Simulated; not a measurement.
# Co7Mo5, r2SCAN: a self-consistent calculation at fixed positions

Program: an electronic-structure code (development build), plane waves with its own PAW datasets. The cell is a crystal's, with a point defect. It was generated, and needn't be a real material.

## Input

Lengths are in Å, energies in eV and positions fractional. Keys for the starting density, mixing and convergence are left out.

```yaml
crystal:
  lattice:
    - [2.181657, 3.99227, -0.088456]
    - [-2.446902, 4.145409, -0.046851]
    - [0.013815, -2.852629, 8.717225]
  atoms:
    - { symbol: Co, position: [0.101962, 0.100003, 0.778187] }
    - { symbol: Co, position: [0.557376, 0.113654, 0.774458] }
    - { symbol: Co, position: [0.130678, 0.556432, 0.766956] }
    - { symbol: Co, position: [0.396784, 0.909913, 0.219252] }
    - { symbol: Co, position: [0.911218, 0.889442, 0.226814] }
    - { symbol: Co, position: [0.919467, 0.39935, 0.229263] }
    - { symbol: Mo, position: [0.186272, 0.136897, 0.502526] }
    - { symbol: Mo, position: [0.843196, 0.827247, 0.497873] }
    - { symbol: Co, position: [0.997284, 0.038213, 0.003844] }
    - { symbol: Mo, position: [0.539173, 0.518546, 0.631723] }
    - { symbol: Mo, position: [0.371828, 0.33122, 0.050325] }
    - { symbol: Mo, position: [0.632832, 0.645991, 0.954008] }
kpoints:
  mp_grid: { grid: [5, 5, 2], shift: [0.0, 0.0, 0.5] }
magnetization:
  spin_polarized: false
scf:
  occupations: { method: fermi_dirac }
  lower_state_search: "off"
hamiltonian:
  pseudopotentials: { kind: paw }
  xc: r2scan
basis:
  ecutwfc: 500
```

## Result

- Free energy: -60752.4947 eV per cell, -5062.7079 eV per atom (its zero depends on the PAW datasets)
- Energy extrapolated to zero smearing: -60752.1874 eV per cell
- Valence electrons: 189
- k-points at the start of the run: 25
- Spin: not polarised

Electrons near each atom are the smooth valence density's integral over a sphere (radii in Å: Co 1.39, Mo 1.40). The spheres may overlap, only waves up to 11 Å⁻¹ are summed, and the values aren't ionic charges.

| Atom | Electrons |
|---|---|
| Co 1 | 17.39 |
| Co 2 | 17.65 |
| Co 3 | 17.52 |
| Co 4 | 17.19 |
| Co 5 | 17.02 |
| Co 6 | 17.05 |
| Mo 7 | 12.78 |
| Mo 8 | 12.71 |
| Co 9 | 17.27 |
| Mo 10 | 12.74 |
| Mo 11 | 12.64 |
| Mo 12 | 12.73 |

Long-wave Fourier components of the smooth valence density, as its integral over the cell times exp(-iG·r), in electrons:

| h k l | d, Å | Re | Im |
|---|---|---|---|
| 0 0 1 | 8.667 | 21.1 | 8.88 |
| 0 0 2 | 4.334 | -32.2 | -12.3 |
| 0 1 0 | 4.084 | 24.8 | -6.26 |
| 1 1 -1 | 4.033 | 26.6 | -7.56 |
| 0 1 -1 | 3.941 | -11.2 | 3.41 |
| 1 0 0 | 3.845 | 21.4 | -6.06 |
| 1 1 0 | 3.839 | -4.94 | -7.57 |
| 1 0 -1 | 3.775 | -12.6 | 10.5 |
| 1 1 -2 | 3.497 | 14.1 | 4.34 |
| 0 1 1 | 3.489 | 19.0 | -15.6 |
| 1 0 1 | 3.301 | 15.1 | -12.7 |
| 0 1 -2 | 3.236 | -1.69 | -5.35 |
| 1 0 -2 | 3.173 | -5.31 | -0.64 |
| 1 1 1 | 3.150 | -5.84 | 1.68 |

This state isn't known to be the ground state.
